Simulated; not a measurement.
# Mn2O6Ca2, r2SCAN: a self-consistent calculation at fixed positions

Program: an electronic-structure code (development build), plane waves with its own PAW datasets. The cell is a known structure type with other elements put in, at an estimated volume. It was generated, and needn't be a real material.

## Input

Lengths are in Å, energies in eV and positions fractional. Keys for the starting density, mixing and convergence are left out.

```yaml
crystal:
  lattice:
    - [0.0, 3.76345052, 3.76345052]
    - [3.76345052, 0.0, 3.76345052]
    - [3.76345052, 3.76345052, 0.0]
  atoms:
    - { symbol: Mn, position: [0.0, 0.0, 0.0], spin: 4.5 }
    - { symbol: Mn, position: [0.5, 0.5, 0.5], spin: -4.5 }
    - { symbol: O, position: [0.75, 0.25, 0.25] }
    - { symbol: O, position: [0.25, 0.75, 0.75] }
    - { symbol: O, position: [0.25, 0.75, 0.25] }
    - { symbol: O, position: [0.75, 0.25, 0.75] }
    - { symbol: O, position: [0.25, 0.25, 0.75] }
    - { symbol: O, position: [0.75, 0.75, 0.25] }
    - { symbol: Ca, position: [0.25, 0.25, 0.25] }
    - { symbol: Ca, position: [0.75, 0.75, 0.75] }
kpoints:
  mp_grid: { grid: [4, 4, 4], shift: [0.0, 0.0, 0.0] }
magnetization:
  spin_polarized: true
scf:
  occupations: { method: fermi_dirac, width: 0.0206 }
hamiltonian:
  pseudopotentials: { kind: paw }
  xc: r2scan
basis:
  ecutwfc: 500
```

## Result

- Free energy: -14872.8980 eV per cell, -1487.2898 eV per atom (its zero depends on the PAW datasets)
- Energy extrapolated to zero smearing: -14872.8980 eV per cell
- Valence electrons: 86
- k-points at the start of the run: 8
- Spin: collinear
- Total spin moment of the cell: about 0.0 μB

Electrons near each atom are the smooth valence density's integral over a sphere (radii in Å: Mn 1.40, O 0.95, Ca 1.40). The spheres may overlap, only waves up to 11 Å⁻¹ are summed, and the values aren't ionic charges. The spin moments are the program's own, from other spheres that don't overlap.

| Atom | Electrons | Spin moment, μB |
|---|---|---|
| Mn 1 | 15.96 | 2.38 |
| Mn 2 | 15.96 | -2.38 |
| O 3 | 5.77 | 0.00 |
| O 4 | 5.77 | 0.00 |
| O 5 | 5.77 | 0.00 |
| O 6 | 5.77 | 0.00 |
| O 7 | 5.77 | 0.00 |
| O 8 | 5.77 | 0.00 |
| Ca 9 | 8.38 | 0.00 |
| Ca 10 | 8.38 | 0.00 |

Long-wave Fourier components of the smooth valence density, as its integral over the cell times exp(-iG·r), in electrons:

| h k l | d, Å | Re | Im |
|---|---|---|---|
| 0 1 1 | 3.764 | 19.7 | 0.00 |
| 1 0 1 | 3.764 | 19.7 | 0.00 |
| 1 1 0 | 3.764 | 19.7 | 0.00 |
| 0 1 -1 | 2.661 | 20.5 | 0.00 |
| 1 0 -1 | 2.661 | 20.5 | 0.00 |
| 1 1 2 | 2.661 | 20.5 | 0.00 |
| 1 2 1 | 2.661 | 20.5 | 0.00 |
| 1 -1 0 | 2.661 | 20.5 | 0.00 |
| 2 1 1 | 2.661 | 20.5 | 0.00 |
| 2 2 2 | 2.173 | -12.3 | 0.00 |
| 0 0 2 | 2.173 | -12.3 | 0.00 |
| 0 2 0 | 2.173 | -12.3 | 0.00 |
| 2 0 0 | 2.173 | -12.3 | 0.00 |
| 0 2 2 | 1.882 | 37.0 | 0.00 |

This state isn't known to be the ground state.
